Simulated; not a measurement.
# Se4Cm2, PBE0: a self-consistent calculation at fixed positions

Program: an electronic-structure code (development build), plane waves with its own PAW datasets. The cell is strained, with displaced atoms. It was generated, and needn't be a real material.

## Input

Lengths are in Å, energies in eV and positions fractional. Keys for the starting density, mixing and convergence are left out.

```yaml
crystal:
  lattice:
    - [4.179387, -0.006211, 0.003989]
    - [-0.006211, 4.167941, 0.00224]
    - [0.008151, 0.004577, 8.588032]
  atoms:
    - { symbol: Se, position: [0.006358, 0.997873, 0.997409] }
    - { symbol: Se, position: [0.500899, 0.513327, 0.994913] }
    - { symbol: Se, position: [0.508567, 0.008948, 0.626746] }
    - { symbol: Se, position: [0.007392, 0.497416, 0.378908] }
    - { symbol: Cm, position: [0.482293, 0.997945, 0.28134], spin: 7.0 }
    - { symbol: Cm, position: [0.003207, 0.506765, 0.724377], spin: 7.0 }
kpoints:
  mp_grid: { grid: [4, 4, 2], shift: [0, 0, 0] }
magnetization:
  spin_polarized: true
scf:
  occupations: { method: fermi_dirac, width: 0.0144 }
hamiltonian:
  pseudopotentials: { kind: paw }
  xc: pbe0
basis:
  ecutwfc: 420
```

## Result

- Free energy: -54267.8301 eV per cell, -9044.6383 eV per atom (its zero depends on the PAW datasets)
- Energy extrapolated to zero smearing: -54267.8301 eV per cell
- Valence electrons: 100
- k-points at the start of the run: 20
- Spin: collinear
- Total spin moment of the cell: about 14.0 μB

Electrons near each atom are the smooth valence density's integral over a sphere (radii in Å: Se 1.40, Cm 1.40). The spheres may overlap, only waves up to 11 Å⁻¹ are summed, and the values aren't ionic charges. The spin moments are the program's own, from other spheres that don't overlap.

| Atom | Electrons | Spin moment, μB |
|---|---|---|
| Se 1 | 14.90 | -0.02 |
| Se 2 | 14.90 | -0.02 |
| Se 3 | 15.13 | -0.05 |
| Se 4 | 15.12 | -0.05 |
| Cm 5 | 15.19 | 6.85 |
| Cm 6 | 15.22 | 6.84 |

Long-wave Fourier components of the smooth valence density, as its integral over the cell times exp(-iG·r), in electrons:

| h k l | d, Å | Re | Im |
|---|---|---|---|
| 0 0 1 | 8.588 | 2.86 | 1.23 |
| 0 0 2 | 4.294 | 2.78 | 2.09 |
| 1 0 0 | 4.179 | 0.08 | -1.99 |
| 0 1 0 | 4.168 | 0.02 | 0.99 |
| 1 0 1 | 3.761 | -1.83 | 4.83 |
| 1 0 -1 | 3.755 | 1.99 | -5.17 |
| 0 1 1 | 3.751 | -0.06 | -3.72 |
| 0 1 -1 | 3.748 | -0.03 | 7.13 |
| 1 0 2 | 2.998 | 1.94 | 15.6 |
| 0 1 2 | 2.992 | -0.89 | -15.0 |
| 1 0 -2 | 2.992 | -0.98 | -14.1 |
| 0 1 -2 | 2.989 | -0.06 | 16.0 |
| 1 -1 0 | 2.956 | -18.9 | -0.21 |
| 1 1 0 | 2.947 | -18.8 | -0.30 |

This state isn't known to be the ground state. An open f shell has many self-consistent states, and a run often ends in a higher one.
